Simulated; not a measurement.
# O8LuCu4Sr2, a composed functional: a self-consistent calculation at fixed positions

Program: an electronic-structure code (development build), plane waves with its own PAW datasets. The cell is a known structure type with other elements put in, at an estimated volume. It was generated, and needn't be a real material.

## Input

Lengths are in Å, energies in eV and positions fractional. Keys for the starting density, mixing and convergence are left out.

```yaml
crystal:
  lattice:
    - [-3.781326, 0.0, 0.0]
    - [0.0, -3.799805, 0.0]
    - [0.0, 1.899903, 13.286778]
  atoms:
    - { symbol: O, position: [0.5, 0.0552, 0.1104] }
    - { symbol: O, position: [0.5, 0.9448, 0.8896] }
    - { symbol: Lu, position: [0.5, 0.5, 0.0] }
    - { symbol: Cu, position: [0.0, 0.21338, 0.42676] }
    - { symbol: Cu, position: [0.0, 0.78662, 0.57324] }
    - { symbol: Cu, position: [0.0, 0.06426, 0.12852] }
    - { symbol: Cu, position: [0.0, 0.93574, 0.87148] }
    - { symbol: O, position: [0.0, 0.7179, 0.4358] }
    - { symbol: O, position: [0.0, 0.2821, 0.5642] }
    - { symbol: O, position: [0.0, 0.5549, 0.1098] }
    - { symbol: O, position: [0.0, 0.4451, 0.8902] }
    - { symbol: O, position: [0.0, 0.1461, 0.2922] }
    - { symbol: O, position: [0.0, 0.8539, 0.7078] }
    - { symbol: Sr, position: [0.5, 0.63625, 0.2725] }
    - { symbol: Sr, position: [0.5, 0.36375, 0.7275] }
kpoints:
  mp_grid: { grid: [5, 5, 2], shift: [0.5, 0.5, 0.5] }
magnetization:
  spin_polarized: false
scf:
  occupations: { method: fermi_dirac, width: 0.0878 }
  lower_state_search: "off"
hamiltonian:
  pseudopotentials: { kind: paw }
  xc: { exchange: slater, correlation: lyp }
basis:
  ecutwfc: 420
```

## Result

- Free energy: -51688.7838 eV per cell, -3445.9189 eV per atom (its zero depends on the PAW datasets)
- Energy extrapolated to zero smearing: -51688.7236 eV per cell
- Valence electrons: 169
- k-points at the start of the run: 15
- Spin: not polarised

Electrons near each atom are the smooth valence density's integral over a sphere (radii in Å: O 0.95, Lu 1.40, Cu 1.40, Sr 1.40). The spheres may overlap, only waves up to 11 Å⁻¹ are summed, and the values aren't ionic charges.

| Atom | Electrons |
|---|---|
| O 1 | 5.64 |
| O 2 | 5.64 |
| Lu 3 | 23.00 |
| Cu 4 | 19.79 |
| Cu 5 | 19.79 |
| Cu 6 | 19.46 |
| Cu 7 | 19.46 |
| O 8 | 5.62 |
| O 9 | 5.62 |
| O 10 | 5.64 |
| O 11 | 5.64 |
| O 12 | 5.61 |
| O 13 | 5.61 |
| Sr 14 | 7.99 |
| Sr 15 | 7.99 |

Long-wave Fourier components of the smooth valence density, as its integral over the cell times exp(-iG·r), in electrons:

| h k l | d, Å | Re | Im |
|---|---|---|---|
| 0 0 1 | 13.287 | 18.3 | 0.00 |
| 0 0 2 | 6.643 | 29.1 | 0.00 |
| 0 0 3 | 4.429 | -11.5 | 0.00 |
| 1 0 0 | 3.781 | 52.1 | 0.00 |
| 0 1 0 | 3.761 | 13.3 | 0.00 |
| 0 1 -1 | 3.761 | 13.3 | 0.00 |
| 1 0 1 | 3.637 | -35.3 | 0.00 |
| 1 0 -1 | 3.637 | -35.3 | 0.00 |
| 0 1 -2 | 3.492 | -21.7 | 0.00 |
| 0 1 1 | 3.492 | -21.7 | 0.00 |
| 0 0 4 | 3.322 | -24.4 | 0.00 |
| 1 0 2 | 3.286 | 6.86 | 0.00 |
| 1 0 -2 | 3.286 | 6.86 | 0.00 |
| 0 1 2 | 3.091 | -8.34 | 0.00 |

This state isn't known to be the ground state.
